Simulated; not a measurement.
# TiP2K4, a composed functional: a self-consistent calculation at fixed positions

Program: an electronic-structure code (development build), plane waves with its own PAW datasets. The cell is a known structure type with other elements put in, at an estimated volume. It was generated, and needn't be a real material.

## Input

Lengths are in Å, energies in eV and positions fractional. Keys for the starting density, mixing and convergence are left out.

```yaml
crystal:
  lattice:
    - [5.63676312, 0.0, 0.0]
    - [-2.81838156, 4.88158218, 0.0]
    - [0.0, -3.25438513, 8.65849217]
  atoms:
    - { symbol: Ti, position: [0.0, 0.0, 0.0] }
    - { symbol: P, position: [0.0845, 0.169, 0.2535] }
    - { symbol: P, position: [0.9155, 0.831, 0.7465] }
    - { symbol: K, position: [0.3894, 0.7788, 0.1682] }
    - { symbol: K, position: [0.6106, 0.2212, 0.8318] }
    - { symbol: K, position: [0.2086, 0.4172, 0.6258] }
    - { symbol: K, position: [0.7914, 0.5828, 0.3742] }
kpoints:
  mp_grid: { grid: [4, 4, 2], shift: [0.0, 0.0, 0.0] }
magnetization:
  spin_polarized: false
scf:
  occupations: { method: fermi_dirac, width: 0.052 }
  lower_state_search: "off"
hamiltonian:
  pseudopotentials: { kind: paw }
  xc: { exchange: r2scan, correlation: pbesol }
basis:
  ecutwfc: 500
```

## Result

- Free energy: -10216.2088 eV per cell, -1459.4584 eV per atom (its zero depends on the PAW datasets)
- Energy extrapolated to zero smearing: -10216.1944 eV per cell
- Valence electrons: 58
- k-points at the start of the run: 14
- Spin: not polarised

Electrons near each atom are the smooth valence density's integral over a sphere (radii in Å: Ti 1.40, P 1.39, K 1.40). The spheres may overlap, only waves up to 11 Å⁻¹ are summed, and the values aren't ionic charges.

| Atom | Electrons |
|---|---|
| Ti 1 | 10.97 |
| P 2 | 4.60 |
| P 3 | 4.60 |
| K 4 | 7.86 |
| K 5 | 7.86 |
| K 6 | 7.84 |
| K 7 | 7.84 |

Long-wave Fourier components of the smooth valence density, as its integral over the cell times exp(-iG·r), in electrons:

| h k l | d, Å | Re | Im |
|---|---|---|---|
| 0 0 1 | 8.659 | 7.55 | 0.00 |
| 0 1 -1 | 4.798 | 8.97 | 0.00 |
| 1 0 0 | 4.798 | 8.97 | 0.00 |
| 1 -1 0 | 4.798 | 8.97 | 0.00 |
| 0 1 0 | 4.569 | 3.46 | 0.00 |
| 1 0 -1 | 4.569 | 3.47 | 0.00 |
| 1 -1 1 | 4.569 | 3.47 | 0.00 |
| 0 0 2 | 4.329 | -4.63 | 0.00 |
| 0 1 -2 | 3.902 | 0.12 | 0.00 |
| 1 0 1 | 3.902 | 0.12 | 0.00 |
| 1 -1 -1 | 3.902 | 0.12 | 0.00 |
| 0 1 1 | 3.558 | 25.6 | 0.00 |
| 1 0 -2 | 3.558 | 25.6 | 0.00 |
| 1 -1 2 | 3.558 | 25.6 | 0.00 |

This state isn't known to be the ground state.
